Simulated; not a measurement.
# Sn2Ni2Ru2, a composed functional: a self-consistent calculation at fixed positions

Program: an electronic-structure code (development build), plane waves with its own PAW datasets. The cell is a known structure type with other elements put in, at an estimated volume. It was generated, and needn't be a real material.

## Input

Lengths are in Å, energies in eV and positions fractional. Keys for the starting density, mixing and convergence are left out.

```yaml
crystal:
  lattice:
    - [2.121495, 3.674532, 0.0]
    - [-2.121495, 3.674532, 0.0]
    - [0.0, 0.0, 5.363469]
  atoms:
    - { symbol: Sn, position: [0.3333, 0.3334, 0.25] }
    - { symbol: Sn, position: [0.6666, 0.6667, 0.75] }
    - { symbol: Ni, position: [0.3333, 0.3334, 0.75] }
    - { symbol: Ni, position: [0.6666, 0.6667, 0.25] }
    - { symbol: Ru, position: [0.0, 0.0, 0.0] }
    - { symbol: Ru, position: [0.0, 0.0, 0.5] }
kpoints:
  mp_grid: { grid: [5, 5, 4], shift: [0.0, 0.0, 0.0] }
magnetization:
  spin_polarized: false
scf:
  occupations: { method: fermi_dirac, width: 0.0188 }
  lower_state_search: "off"
hamiltonian:
  pseudopotentials: { kind: paw }
  xc: { exchange: r2scan, correlation: pbe }
basis:
  ecutwfc: 500
```

## Result

- Free energy: -35546.3070 eV per cell, -5924.3845 eV per atom (its zero depends on the PAW datasets)
- Energy extrapolated to zero smearing: -35546.3031 eV per cell
- Valence electrons: 96
- k-points at the start of the run: 27
- Spin: not polarised

Electrons near each atom are the smooth valence density's integral over a sphere (radii in Å: Sn 1.40, Ni 1.38, Ru 1.40). The spheres may overlap, only waves up to 11 Å⁻¹ are summed, and the values aren't ionic charges.

| Atom | Electrons |
|---|---|
| Sn 1 | 12.67 |
| Sn 2 | 12.67 |
| Ni 3 | 18.09 |
| Ni 4 | 18.09 |
| Ru 5 | 15.27 |
| Ru 6 | 15.27 |

Long-wave Fourier components of the smooth valence density, as its integral over the cell times exp(-iG·r), in electrons:

| h k l | d, Å | Re | Im |
|---|---|---|---|
| 0 1 0 | 3.675 | -1.68 | 0.01 |
| 1 0 0 | 3.675 | -1.68 | -0.01 |
| 1 1 0 | 3.675 | -1.67 | 0.00 |
| 0 1 1 | 3.031 | 9.56 | 0.00 |
| 0 1 -1 | 3.031 | -9.56 | 0.00 |
| 1 0 1 | 3.031 | 9.56 | 0.00 |
| 1 0 -1 | 3.031 | -9.56 | 0.00 |
| 1 1 1 | 3.031 | -9.56 | 0.00 |
| 1 1 -1 | 3.031 | 9.56 | 0.00 |
| 0 0 2 | 2.682 | -23.2 | 0.00 |
| 0 1 2 | 2.166 | 30.1 | -0.01 |
| 0 1 -2 | 2.166 | 30.1 | -0.01 |
| 1 0 2 | 2.166 | 30.1 | 0.01 |
| 1 0 -2 | 2.166 | 30.1 | 0.01 |

This state isn't known to be the ground state.
